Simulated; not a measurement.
# Na4F4, PBE: a self-consistent calculation at fixed positions

Program: an electronic-structure code (development build), plane waves with its own PAW datasets. The cell is a slab in vacuum. It was generated, and needn't be a real material.

## Input

Lengths are in Å, energies in eV and positions fractional. Keys for the starting density, mixing and convergence are left out.

```yaml
crystal:
  lattice:
    - [3.157518, 0.0, 0.0]
    - [1.503355, 2.820095, 0.0]
    - [0.0, 0.0, 24.17820412]
  atoms:
    - { symbol: Na, position: [0.102333, 0.090106, 0.30390301] }
    - { symbol: Na, position: [0.409138, 0.357041, 0.40668186] }
    - { symbol: Na, position: [0.764389, 0.652304, 0.52006654] }
    - { symbol: Na, position: [0.150634, 0.957397, 0.62627384] }
    - { symbol: F, position: [0.779767, 0.669213, 0.36029448] }
    - { symbol: F, position: [0.036109, 0.04918, 0.47281095] }
    - { symbol: F, position: [0.487716, 0.268335, 0.57949024] }
    - { symbol: F, position: [0.847811, 0.568444, 0.69609699] }
kpoints:
  mp_grid: { grid: [6, 6, 1], shift: [0.5, 0.0, 0.0] }
magnetization:
  spin_polarized: false
scf:
  occupations: { method: fermi_dirac }
hamiltonian:
  pseudopotentials: { kind: paw }
  xc: pbe
basis:
  ecutwfc: 420
```

## Result

- Free energy: -9185.1800 eV per cell, -1148.1475 eV per atom (its zero depends on the PAW datasets)
- Energy extrapolated to zero smearing: -9185.1156 eV per cell
- Valence electrons: 64
- k-points at the start of the run: 18
- Spin: not polarised

Electrons near each atom are the smooth valence density's integral over a sphere (radii in Å: Na 1.40, F 0.96). The spheres may overlap, only waves up to 11 Å⁻¹ are summed, and the values aren't ionic charges.

| Atom | Electrons |
|---|---|
| Na 1 | 8.41 |
| Na 2 | 8.58 |
| Na 3 | 8.64 |
| Na 4 | 8.52 |
| F 5 | 6.75 |
| F 6 | 6.73 |
| F 7 | 6.75 |
| F 8 | 6.47 |

Long-wave Fourier components of the smooth valence density, as its integral over the cell times exp(-iG·r), in electrons:

| h k l | d, Å | Re | Im |
|---|---|---|---|
| 0 0 1 | 24.178 | -45.3 | -2.39 |
| 0 0 2 | 12.089 | 8.49 | 1.57 |
| 0 0 3 | 8.059 | 12.2 | 1.54 |
| 0 0 4 | 6.045 | -7.22 | -3.54 |
| 0 0 5 | 4.836 | -4.49 | 2.65 |
| 0 0 6 | 4.030 | 5.18 | -0.18 |
| 0 0 7 | 3.454 | 0.76 | -1.16 |
| 0 0 8 | 3.022 | 0.65 | 0.15 |
| 0 1 0 | 2.820 | 1.07 | -1.64 |
| 0 1 1 | 2.801 | -4.51 | -1.04 |
| 0 1 -1 | 2.801 | 3.76 | 4.04 |
| 1 0 0 | 2.786 | 7.96 | 1.73 |
| 1 0 1 | 2.768 | -5.10 | -2.20 |
| 1 0 -1 | 2.768 | 0.12 | -1.28 |

This state isn't known to be the ground state.
